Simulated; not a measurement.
# Gd2Pt4, HSE06: a self-consistent calculation at fixed positions

Program: an electronic-structure code (development build), plane waves with its own PAW datasets. The cell is a known structure type with other elements put in, at an estimated volume. It was generated, and needn't be a real material.

## Input

Lengths are in Å, energies in eV and positions fractional. Keys for the starting density, mixing and convergence are left out.

```yaml
crystal:
  lattice:
    - [0.0, 3.83223386, 3.83223386]
    - [3.83223386, 0.0, 3.83223386]
    - [3.83223386, 3.83223386, 0.0]
  atoms:
    - { symbol: Gd, position: [0.0, 0.0, 0.0], spin: 4.9 }
    - { symbol: Gd, position: [0.25, 0.25, 0.25], spin: -4.9 }
    - { symbol: Pt, position: [0.625, 0.625, 0.625] }
    - { symbol: Pt, position: [0.125, 0.625, 0.625] }
    - { symbol: Pt, position: [0.625, 0.625, 0.125] }
    - { symbol: Pt, position: [0.625, 0.125, 0.625] }
  symmetry: { detect: false, time_reversal: true }
kpoints:
  mp_grid: { grid: [2, 2, 2], shift: [0, 0, 0] }
magnetization:
  spin_polarized: true
scf:
  occupations: { method: fermi_dirac }
hamiltonian:
  pseudopotentials: { kind: paw }
  xc: hse06
basis:
  ecutwfc: 420
```

## Result

The hybrid ran on the mesh above. Its free energy and density were then corrected to a 4×4×4 mesh, by adding the change that a PBE run showed between the two meshes.

- Free energy: -68777.5925 eV per cell, -11462.9321 eV per atom (its zero depends on the PAW datasets)
- Valence electrons: 108
- k-points at the start of the run: 8
- Spin: collinear
- Total spin moment of the cell: about -0.6 μB

Electrons near each atom are the smooth valence density's integral over a sphere (radii in Å: Gd 1.40, Pt 1.40). The spheres may overlap, only waves up to 11 Å⁻¹ are summed, and the values aren't ionic charges. The spin moments are the program's own, from other spheres that don't overlap.

| Atom | Electrons | Spin moment, μB |
|---|---|---|
| Gd 1 | 15.66 | 7.11 |
| Gd 2 | 15.66 | -7.04 |
| Pt 3 | 17.17 | -0.24 |
| Pt 4 | 17.17 | -0.24 |
| Pt 5 | 17.17 | -0.24 |
| Pt 6 | 17.17 | -0.24 |

Long-wave Fourier components of the smooth valence density, as its integral over the cell times exp(-iG·r), in electrons:

| h k l | d, Å | Re | Im |
|---|---|---|---|
| 0 0 1 | 4.425 | -6.60 | 6.60 |
| 0 1 0 | 4.425 | -6.60 | 6.60 |
| 1 0 0 | 4.425 | -6.60 | 6.60 |
| 1 1 1 | 4.425 | -6.60 | -6.60 |
| 0 1 -1 | 2.710 | 18.7 | 0.00 |
| 1 0 -1 | 2.710 | 18.7 | 0.00 |
| 1 1 2 | 2.710 | 18.7 | 0.00 |
| 1 2 1 | 2.710 | 18.7 | 0.00 |
| 1 -1 0 | 2.710 | 18.7 | 0.00 |
| 2 1 1 | 2.710 | 18.7 | 0.00 |
| 0 1 2 | 2.311 | 19.3 | 19.3 |
| 0 2 1 | 2.311 | 19.3 | 19.3 |
| 1 0 2 | 2.311 | 19.3 | 19.3 |
| 1 1 -1 | 2.311 | 19.3 | -19.3 |

This state isn't known to be the ground state.
